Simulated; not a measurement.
# VCu3C, HSE06: a self-consistent calculation at fixed positions

Program: an electronic-structure code (development build), plane waves with its own PAW datasets. The cell is a known structure type with other elements put in, at an estimated volume. It was generated, and needn't be a real material.

## Input

Lengths are in Å, energies in eV and positions fractional. Keys for the starting density, mixing and convergence are left out.

```yaml
crystal:
  lattice:
    - [3.774049, 0.0, 0.0]
    - [0.0, 3.774049, 0.0]
    - [0.0, 0.0, 3.774049]
  atoms:
    - { symbol: V, position: [0.0, 0.0, 0.0], spin: 2.0 }
    - { symbol: Cu, position: [0.0, 0.5, 0.5], spin: 1.0 }
    - { symbol: Cu, position: [0.5, 0.0, 0.5], spin: 1.0 }
    - { symbol: Cu, position: [0.5, 0.5, 0.0], spin: 1.0 }
    - { symbol: C, position: [0.5, 0.5, 0.5] }
kpoints:
  mp_grid: { grid: [3, 3, 3], shift: [0, 0, 0] }
magnetization:
  spin_polarized: true
scf:
  occupations: { method: gaussian, width: 0.0508 }
hamiltonian:
  pseudopotentials: { kind: paw }
  xc: hse06
basis:
  ecutwfc: 420
```

## Result

The hybrid ran on the mesh above. Its free energy and density were then corrected to a 5×5×5 mesh, by adding the change that a PBE run showed between the two meshes.

- Free energy: -23031.9816 eV per cell, -4606.3963 eV per atom (its zero depends on the PAW datasets)
- Valence electrons: 74
- Spin: collinear
- Total spin moment of the cell: about 2.9 μB

Electrons near each atom are the smooth valence density's integral over a sphere (radii in Å: V 1.40, Cu 1.40, C 1.06). The spheres may overlap, only waves up to 11 Å⁻¹ are summed, and the values aren't ionic charges. The spin moments are the program's own, from other spheres that don't overlap.

| Atom | Electrons | Spin moment, μB |
|---|---|---|
| V 1 | 12.10 | 2.63 |
| Cu 2 | 19.49 | 0.05 |
| Cu 3 | 19.49 | 0.05 |
| Cu 4 | 19.50 | 0.04 |
| C 5 | 4.27 | 0.06 |

Long-wave Fourier components of the smooth valence density, as its integral over the cell times exp(-iG·r), in electrons:

| h k l | d, Å | Re | Im |
|---|---|---|---|
| 0 0 1 | 3.774 | -9.15 | 0.00 |
| 0 1 0 | 3.774 | -9.19 | 0.00 |
| 1 0 0 | 3.774 | -9.19 | 0.00 |
| 0 1 1 | 2.669 | -4.10 | 0.00 |
| 0 1 -1 | 2.669 | -4.10 | 0.00 |
| 1 0 1 | 2.669 | -4.10 | 0.00 |
| 1 0 -1 | 2.669 | -4.10 | 0.00 |
| 1 1 0 | 2.669 | -4.13 | 0.00 |
| 1 -1 0 | 2.669 | -4.13 | 0.00 |
| 1 1 1 | 2.179 | 41.3 | 0.00 |
| 1 1 -1 | 2.179 | 41.3 | 0.00 |
| 1 -1 1 | 2.179 | 41.3 | 0.00 |
| 1 -1 -1 | 2.179 | 41.3 | 0.00 |
| 0 0 2 | 1.887 | 38.9 | 0.00 |

This state isn't known to be the ground state.
